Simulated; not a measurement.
# O9C3Ca2Na2, PBE: a self-consistent calculation at fixed positions

Program: an electronic-structure code (development build), plane waves with its own PAW datasets. The cell is a slab in vacuum. It was generated, and needn't be a real material.

## Input

Lengths are in Å, energies in eV and positions fractional. Keys for the starting density, mixing and convergence are left out.

```yaml
crystal:
  lattice:
    - [4.900701, 0.0, 0.0]
    - [-0.117012, 6.602537, 0.0]
    - [0.0, 0.0, 14.615135]
  atoms:
    - { symbol: O, position: [0.524587, 0.553625, 0.332738] }
    - { symbol: O, position: [0.511319, 0.10464, 0.177677] }
    - { symbol: O, position: [0.283423, 0.823439, 0.047083] }
    - { symbol: O, position: [0.716073, 0.388313, 0.175068] }
    - { symbol: O, position: [0.727737, 0.823775, 0.045764] }
    - { symbol: O, position: [0.280235, 0.397712, 0.174475] }
    - { symbol: C, position: [0.496332, 0.860809, 0.008692] }
    - { symbol: C, position: [0.500623, 0.303737, 0.17782] }
    - { symbol: O, position: [0.016182, 0.80649, 0.245543] }
    - { symbol: O, position: [0.006733, 0.820619, 0.390261] }
    - { symbol: O, position: [0.003427, 0.114427, 0.310125] }
    - { symbol: C, position: [0.005282, 0.924799, 0.319241] }
    - { symbol: Ca, position: [0.013319, 0.071106, 0.137374] }
    - { symbol: Ca, position: [0.004565, 0.476066, 0.312284] }
    - { symbol: Na, position: [0.512605, 0.737015, 0.197245] }
    - { symbol: Na, position: [0.989249, 0.541556, 0.067648] }
kpoints:
  mp_grid: { grid: [4, 3, 1], shift: [0.0, 0.5, 0.0] }
magnetization:
  spin_polarized: false
scf:
  occupations: { method: fermi_dirac }
  lower_state_search: "off"
hamiltonian:
  pseudopotentials: { kind: paw }
  xc: pbe
basis:
  ecutwfc: 420
```

## Result

- Free energy: -12468.5075 eV per cell, -779.2817 eV per atom (its zero depends on the PAW datasets)
- Energy extrapolated to zero smearing: -12468.3223 eV per cell
- Valence electrons: 104
- k-points at the start of the run: 7
- Spin: not polarised

Electrons near each atom are the smooth valence density's integral over a sphere (radii in Å: O 0.95, C 1.06, Ca 1.40, Na 1.40). The spheres may overlap, only waves up to 11 Å⁻¹ are summed, and the values aren't ionic charges.

| Atom | Electrons |
|---|---|
| O 1 | 5.38 |
| O 2 | 5.92 |
| O 3 | 6.03 |
| O 4 | 6.15 |
| O 5 | 5.91 |
| O 6 | 6.03 |
| C 7 | 5.37 |
| C 8 | 6.45 |
| O 9 | 5.93 |
| O 10 | 5.93 |
| O 11 | 5.98 |
| C 12 | 6.09 |
| Ca 13 | 8.47 |
| Ca 14 | 8.42 |
| Na 15 | 8.37 |
| Na 16 | 8.34 |

Long-wave Fourier components of the smooth valence density, as its integral over the cell times exp(-iG·r), in electrons:

| h k l | d, Å | Re | Im |
|---|---|---|---|
| 0 0 1 | 14.615 | 26.9 | -75.2 |
| 0 0 2 | 7.308 | -22.1 | -20.2 |
| 0 1 0 | 6.603 | -0.97 | 14.9 |
| 0 1 1 | 6.017 | 6.81 | 8.51 |
| 0 1 -1 | 6.017 | -0.45 | 1.33 |
| 1 0 0 | 4.900 | 13.3 | 0.54 |
| 0 1 2 | 4.899 | -0.21 | 9.65 |
| 0 1 -2 | 4.899 | 11.1 | 13.6 |
| 0 0 3 | 4.872 | 2.31 | -5.70 |
| 1 0 1 | 4.646 | -7.21 | -9.76 |
| 1 0 -1 | 4.646 | -7.76 | 10.5 |
| 1 0 2 | 4.070 | -0.55 | 12.1 |
| 1 0 -2 | 4.070 | -0.84 | -11.8 |
| 1 -1 0 | 3.969 | 4.01 | -1.04 |

This state isn't known to be the ground state.
